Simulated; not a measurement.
# Ir2P4, PBEsol: a self-consistent calculation at fixed positions

Program: an electronic-structure code (development build), plane waves with its own PAW datasets. The cell is a known structure type with other elements put in, at an estimated volume. It was generated, and needn't be a real material.

## Input

Lengths are in Å, energies in eV and positions fractional. Keys for the starting density, mixing and convergence are left out.

```yaml
crystal:
  lattice:
    - [5.18329475, 0.0, 0.0]
    - [0.0, 5.99718648, 0.0]
    - [0.0, 0.0, 2.96526536]
  atoms:
    - { symbol: Ir, position: [0.0, 0.0, 0.0] }
    - { symbol: Ir, position: [0.5, 0.5, 0.5] }
    - { symbol: P, position: [0.1634, 0.3723, 0.0] }
    - { symbol: P, position: [0.8366, 0.6277, 0.0] }
    - { symbol: P, position: [0.6634, 0.1277, 0.5] }
    - { symbol: P, position: [0.3366, 0.8723, 0.5] }
kpoints:
  mp_grid: { grid: [4, 3, 6], shift: [0.0, 0.0, 0.5] }
magnetization:
  spin_polarized: false
scf:
  occupations: { method: cold, width: 0.019 }
  lower_state_search: "off"
hamiltonian:
  pseudopotentials: { kind: paw }
  xc: pbesol
basis:
  ecutwfc: 420
```

## Result

- Free energy: -26561.6786 eV per cell, -4426.9464 eV per atom (its zero depends on the PAW datasets)
- Energy extrapolated to zero smearing: -26561.6784 eV per cell
- Valence electrons: 54
- k-points at the start of the run: 18
- Spin: not polarised

Electrons near each atom are the smooth valence density's integral over a sphere (radii in Å: Ir 1.40, P 1.39). The spheres may overlap, only waves up to 11 Å⁻¹ are summed, and the values aren't ionic charges.

| Atom | Electrons |
|---|---|
| Ir 1 | 16.34 |
| Ir 2 | 16.34 |
| P 3 | 4.85 |
| P 4 | 4.85 |
| P 5 | 4.85 |
| P 6 | 4.85 |

Long-wave Fourier components of the smooth valence density, as the integral over the cell of the density times exp(-iG·r), in electrons:

| h k l | d, Å | Re | Im |
|---|---|---|---|
| 1 1 0 | 3.922 | 20.7 | 0.00 |
| 1 -1 0 | 3.922 | 20.7 | 0.00 |
| 0 2 0 | 2.999 | 19.6 | 0.00 |
| 0 1 1 | 2.658 | 13.9 | 0.00 |
| 0 1 -1 | 2.658 | 13.9 | 0.00 |
| 1 2 0 | 2.596 | 3.91 | 0.00 |
| 1 -2 0 | 2.596 | -3.91 | 0.00 |
| 2 0 0 | 2.592 | 14.7 | 0.00 |
| 1 0 1 | 2.574 | 19.2 | 0.00 |
| 1 0 -1 | 2.574 | 19.2 | 0.00 |
| 2 1 0 | 2.379 | -2.23 | 0.00 |
| 2 -1 0 | 2.379 | 2.23 | 0.00 |
| 1 1 1 | 2.365 | -2.05 | 0.00 |
| 1 1 -1 | 2.365 | -2.05 | 0.00 |

This state isn't known to be the ground state.
